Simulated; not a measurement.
# IrTm, r2SCAN with spin-orbit coupling: a self-consistent calculation at fixed positions

Program: an electronic-structure code (development build), plane waves with its own PAW datasets. The cell is a known structure type with other elements put in, then strained and with its atoms displaced. It was generated, and needn't be a real material.

## Input

Lengths are in Å, energies in eV and positions fractional. Keys for the starting density, mixing and convergence are left out.

```yaml
crystal:
  lattice:
    - [3.359305, -0.023301, 0.002202]
    - [-0.023301, 3.385712, -0.016717]
    - [0.002202, -0.016717, 3.392433]
  atoms:
    - { symbol: Ir, position: [0.039711, 0.983682, 0.042099], spin: 1, spin_axis: [0.00065, -0.00493, 0.99999] }
    - { symbol: Tm, position: [0.523494, 0.4525, 0.469238], spin: -2, spin_axis: [0.00065, -0.00493, 0.99999] }
kpoints:
  mp_grid: { grid: [5, 5, 5], shift: [0.0, 0.5, 0.5] }
magnetization:
  noncollinear: true
  spin_orbit: true
scf:
  occupations: { method: gaussian, width: 0.0185 }
hamiltonian:
  pseudopotentials: { kind: paw_fr }
  xc: r2scan
basis:
  ecutwfc: 500
```

## Result

- Free energy: -24825.2420 eV per cell, -12412.6210 eV per atom (its zero depends on the PAW datasets)
- Energy extrapolated to zero smearing: -24825.2419 eV per cell
- Valence electrons: 40
- k-points at the start of the run: 125
- Spin: spinor wavefunctions
- Total spin moment of the cell: about (0.0, 0.0, -1.9) μB

Electrons near each atom are the smooth valence density's integral over a sphere (radii in Å: Ir 1.40, Tm 1.40). The spheres may overlap, only waves up to 11 Å⁻¹ are summed, and the values aren't ionic charges. The spin moments are the program's own, under a smooth weight round each atom that overlaps its neighbours', so an atom can show some of a neighbour's spin and they needn't add up to the total.

| Atom | Electrons | Spin moment (x, y, z), μB |
|---|---|---|
| Ir 1 | 15.98 | 0.00, 0.00, -0.10 |
| Tm 2 | 21.00 | 0.00, 0.01, -1.76 |

Long-wave Fourier components of the smooth valence density, as its integral over the cell times exp(-iG·r), in electrons:

| h k l | d, Å | Re | Im |
|---|---|---|---|
| 0 0 1 | 3.392 | -5.64 | -6.20 |
| 0 1 0 | 3.385 | -4.88 | -3.80 |
| 1 0 0 | 3.359 | -5.74 | -0.30 |
| 0 1 -1 | 2.408 | 20.6 | 4.19 |
| 1 -1 0 | 2.401 | 19.3 | -8.41 |
| 1 0 1 | 2.388 | 20.0 | -3.14 |
| 1 0 -1 | 2.385 | 20.2 | -4.34 |
| 0 1 1 | 2.385 | 19.2 | 5.05 |
| 1 1 0 | 2.368 | 20.5 | 0.89 |
| 1 -1 1 | 1.967 | -6.51 | -0.32 |
| 1 -1 -1 | 1.953 | -3.67 | 6.23 |
| 1 1 -1 | 1.947 | -5.88 | 1.10 |
| 1 1 1 | 1.936 | -5.65 | -5.85 |
| 0 0 2 | 1.696 | 12.3 | 1.56 |

A later search on this cell and these settings reached a state 1.8 meV per atom lower, so the state above isn't the ground state. An open f shell has many self-consistent states, and a run often ends in a higher one.
